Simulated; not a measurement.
# TmMn6Ge6, PBE: a self-consistent calculation at fixed positions

Program: an electronic-structure code (development build), plane waves with its own PAW datasets. The cell is strained, with displaced atoms. It was generated, and needn't be a real material.

## Input

Lengths are in Å, energies in eV and positions fractional. Keys for the starting density, mixing and convergence are left out.

```yaml
crystal:
  lattice:
    - [2.484319, 4.713398, -0.120047]
    - [-2.511908, 4.729326, -0.095083]
    - [-0.039042, -0.194253, 7.757895]
  atoms:
    - { symbol: Tm, position: [0.999656, 0.992178, 0.001211] }
    - { symbol: Mn, position: [0.505322, 0.501684, 0.24742] }
    - { symbol: Mn, position: [0.498031, 0.982737, 0.241755] }
    - { symbol: Mn, position: [0.997233, 0.501748, 0.244162] }
    - { symbol: Mn, position: [0.004668, 0.49454, 0.751648] }
    - { symbol: Mn, position: [0.503192, 0.009789, 0.748585] }
    - { symbol: Mn, position: [0.512044, 0.497757, 0.749288] }
    - { symbol: Ge, position: [0.336352, 0.330754, 0.502419] }
    - { symbol: Ge, position: [0.663282, 0.675087, 0.49782] }
    - { symbol: Ge, position: [0.329399, 0.340181, 0.998878] }
    - { symbol: Ge, position: [0.665414, 0.662787, 0.993991] }
    - { symbol: Ge, position: [0.998867, 0.006009, 0.344515] }
    - { symbol: Ge, position: [0.994101, 0.005377, 0.652452] }
kpoints:
  mp_grid: { grid: [4, 4, 3], shift: [0.0, 0.5, 0.0] }
magnetization:
  spin_polarized: false
scf:
  occupations: { method: cold, width: 0.065 }
  lower_state_search: "off"
hamiltonian:
  pseudopotentials: { kind: paw }
  xc: pbe
basis:
  ecutwfc: 420
```

## Result

- Free energy: -62075.1595 eV per cell, -4775.0123 eV per atom (its zero depends on the PAW datasets)
- Energy extrapolated to zero smearing: -62075.1756 eV per cell
- Valence electrons: 197
- k-points at the start of the run: 24
- Spin: not polarised

Electrons near each atom are the smooth valence density's integral over a sphere (radii in Å: Tm 1.40, Mn 1.40, Ge 1.40). The spheres may overlap, only waves up to 11 Å⁻¹ are summed, and the values aren't ionic charges.

| Atom | Electrons |
|---|---|
| Tm 1 | 21.12 |
| Mn 2 | 14.92 |
| Mn 3 | 14.95 |
| Mn 4 | 14.92 |
| Mn 5 | 14.96 |
| Mn 6 | 14.98 |
| Mn 7 | 14.93 |
| Ge 8 | 13.30 |
| Ge 9 | 13.35 |
| Ge 10 | 13.46 |
| Ge 11 | 13.50 |
| Ge 12 | 13.17 |
| Ge 13 | 13.16 |

Long-wave Fourier components of the smooth valence density, as its integral over the cell times exp(-iG·r), in electrons:

| h k l | d, Å | Re | Im |
|---|---|---|---|
| 0 0 1 | 7.751 | 8.06 | 0.33 |
| 1 1 0 | 4.717 | -5.95 | -1.21 |
| 0 1 0 | 4.427 | -6.27 | 0.68 |
| 1 0 0 | 4.403 | -6.36 | 1.67 |
| 1 1 -1 | 4.118 | 7.99 | 1.35 |
| 1 1 1 | 3.947 | 2.80 | 0.17 |
| 1 0 -1 | 3.881 | 6.54 | 0.10 |
| 0 0 2 | 3.876 | -17.5 | -2.05 |
| 0 1 -1 | 3.866 | 1.13 | 1.79 |
| 0 1 1 | 3.822 | 6.75 | 0.85 |
| 1 0 1 | 3.778 | 5.26 | -0.91 |
| 1 1 -2 | 3.067 | 9.41 | 2.10 |
| 1 0 -2 | 2.956 | 10.8 | -1.77 |
| 0 1 -2 | 2.936 | 11.2 | 2.14 |

This state isn't known to be the ground state.
